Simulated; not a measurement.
# IAuEuSi2, revPBE with spin-orbit coupling: a self-consistent calculation at fixed positions

Program: an electronic-structure code (development build), plane waves with its own PAW datasets. The cell is a crystal's, with a point defect. It was generated, and needn't be a real material.

## Input

Lengths are in Å, energies in eV and positions fractional. Keys for the starting density, mixing and convergence are left out.

```yaml
crystal:
  lattice:
    - [-0.061975, 4.702196, -0.020678]
    - [4.68987, -0.061975, -0.01421]
    - [2.330453, 2.344129, -5.473941]
  atoms:
    - { symbol: I, position: [0.756884, 0.18226, 0.486298] }
    - { symbol: Au, position: [0.167874, 0.722338, 0.500943] }
    - { symbol: Eu, position: [0.932905, 0.983595, 0.030643], spin: 7, spin_axis: [0.36444, 0.36658, -0.85604] }
    - { symbol: Si, position: [0.377785, 0.436162, 0.242624] }
    - { symbol: Si, position: [0.570476, 0.581708, 0.828157] }
kpoints:
  mp_grid: { grid: [4, 4, 4], shift: [0.5, 0.5, 0.5] }
magnetization:
  noncollinear: true
  spin_orbit: true
scf:
  occupations: { method: fermi_dirac }
hamiltonian:
  pseudopotentials: { kind: paw_fr }
  xc: revpbe
basis:
  ecutwfc: 420
```

## Result

- Free energy: -30778.1445 eV per cell, -6155.6289 eV per atom (its zero depends on the PAW datasets)
- Energy extrapolated to zero smearing: -30778.0911 eV per cell
- Valence electrons: 61
- k-points at the start of the run: 64
- Spin: spinor wavefunctions
- Total spin moment of the cell: about (2.2, -2.3, -6.1) μB

Electrons near each atom are the smooth valence density's integral over a sphere (radii in Å: I 1.40, Au 1.40, Eu 1.40, Si 1.40). The spheres may overlap, only waves up to 11 Å⁻¹ are summed, and the values aren't ionic charges. The spin moments are the program's own, under a smooth weight round each atom that overlaps its neighbours', so an atom can show some of a neighbour's spin and they needn't add up to the total.

| Atom | Electrons | Spin moment (x, y, z), μB |
|---|---|---|
| I 1 | 15.16 | 0.00, 0.00, 0.01 |
| Au 2 | 17.87 | 0.00, 0.00, 0.00 |
| Eu 3 | 14.73 | 2.07, -2.14, -5.62 |
| Si 4 | 3.41 | 0.00, 0.00, 0.00 |
| Si 5 | 3.25 | -0.01, 0.01, 0.01 |

Long-wave Fourier components of the smooth valence density, as its integral over the cell times exp(-iG·r), in electrons:

| h k l | d, Å | Re | Im |
|---|---|---|---|
| 0 0 1 | 5.456 | -15.3 | -4.09 |
| 1 0 1 | 4.331 | 2.03 | 3.20 |
| 0 1 1 | 4.318 | 5.80 | -3.89 |
| 1 0 0 | 4.303 | 15.6 | 4.39 |
| 0 1 0 | 4.298 | 11.1 | 4.51 |
| 1 -1 0 | 3.364 | -9.15 | 4.65 |
| 1 1 1 | 3.277 | -7.05 | -9.78 |
| 1 0 2 | 2.889 | 14.3 | -0.04 |
| 0 1 2 | 2.883 | 13.4 | 0.06 |
| 1 -1 1 | 2.866 | 29.6 | 1.22 |
| 0 1 -1 | 2.865 | 7.97 | 1.05 |
| 1 0 -1 | 2.865 | 1.27 | 5.70 |
| 1 -1 -1 | 2.861 | 27.1 | 3.36 |
| 1 1 2 | 2.822 | 25.8 | 13.2 |

This state isn't known to be the ground state.
